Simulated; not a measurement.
# CoK2Cl6, r2SCAN: a self-consistent calculation at fixed positions

Program: an electronic-structure code (development build), plane waves with its own PAW datasets. The cell is a known structure type with other elements put in, then strained and with its atoms displaced. It was generated, and needn't be a real material.

## Input

Lengths are in Å, energies in eV and positions fractional. Keys for the starting density, mixing and convergence are left out.

```yaml
crystal:
  lattice:
    - [-0.001504, 4.753841, 4.863981]
    - [4.843847, -0.027809, 4.890286]
    - [4.814915, 4.751215, 0.001122]
  atoms:
    - { symbol: Co, position: [0.984868, 0.01037, 0.995698] }
    - { symbol: K, position: [0.257631, 0.253614, 0.250891] }
    - { symbol: K, position: [0.751525, 0.73824, 0.764719] }
    - { symbol: Cl, position: [0.804792, 0.242633, 0.223927] }
    - { symbol: Cl, position: [0.23265, 0.741403, 0.233722] }
    - { symbol: Cl, position: [0.242753, 0.773335, 0.769778] }
    - { symbol: Cl, position: [0.776572, 0.266971, 0.72498] }
    - { symbol: Cl, position: [0.229475, 0.228983, 0.756712] }
    - { symbol: Cl, position: [0.764562, 0.762994, 0.22505] }
kpoints:
  mp_grid: { grid: [3, 3, 3], shift: [0.5, 0.5, 0.0] }
magnetization:
  spin_polarized: false
scf:
  occupations: { method: fermi_dirac, width: 0.0417 }
  lower_state_search: "off"
hamiltonian:
  pseudopotentials: { kind: paw }
  xc: r2scan
basis:
  ecutwfc: 500
```

## Result

- Free energy: -14729.6483 eV per cell, -1636.6276 eV per atom (its zero depends on the PAW datasets)
- Energy extrapolated to zero smearing: -14729.6008 eV per cell
- Valence electrons: 77
- k-points at the start of the run: 14
- Spin: not polarised

Electrons near each atom are the smooth valence density's integral over a sphere (radii in Å: Co 1.39, K 1.40, Cl 1.28). The spheres may overlap, only waves up to 11 Å⁻¹ are summed, and the values aren't ionic charges.

| Atom | Electrons |
|---|---|
| Co 1 | 16.83 |
| K 2 | 7.80 |
| K 3 | 7.80 |
| Cl 4 | 6.19 |
| Cl 5 | 6.17 |
| Cl 6 | 6.18 |
| Cl 7 | 6.18 |
| Cl 8 | 6.20 |
| Cl 9 | 6.19 |

Long-wave Fourier components of the smooth valence density, as its integral over the cell times exp(-iG·r), in electrons:

| h k l | d, Å | Re | Im |
|---|---|---|---|
| 0 1 0 | 5.602 | 15.9 | -1.01 |
| 1 0 0 | 5.562 | 19.9 | 1.09 |
| 1 1 1 | 5.559 | 19.6 | 1.05 |
| 0 0 1 | 5.557 | 18.3 | 0.44 |
| 1 1 0 | 4.877 | 11.6 | -2.70 |
| 0 1 1 | 4.830 | 12.1 | 2.07 |
| 1 0 1 | 4.766 | 11.7 | 1.22 |
| 1 2 1 | 3.441 | 16.3 | 0.83 |
| 1 0 -1 | 3.422 | 16.6 | 1.50 |
| 0 1 -1 | 3.417 | 16.1 | 0.60 |
| 1 -1 0 | 3.403 | 16.2 | 2.27 |
| 2 1 1 | 3.400 | 16.0 | -2.79 |
| 1 1 2 | 3.382 | 16.3 | 0.89 |
| 1 2 0 | 2.942 | 9.31 | -0.44 |

This state isn't known to be the ground state.
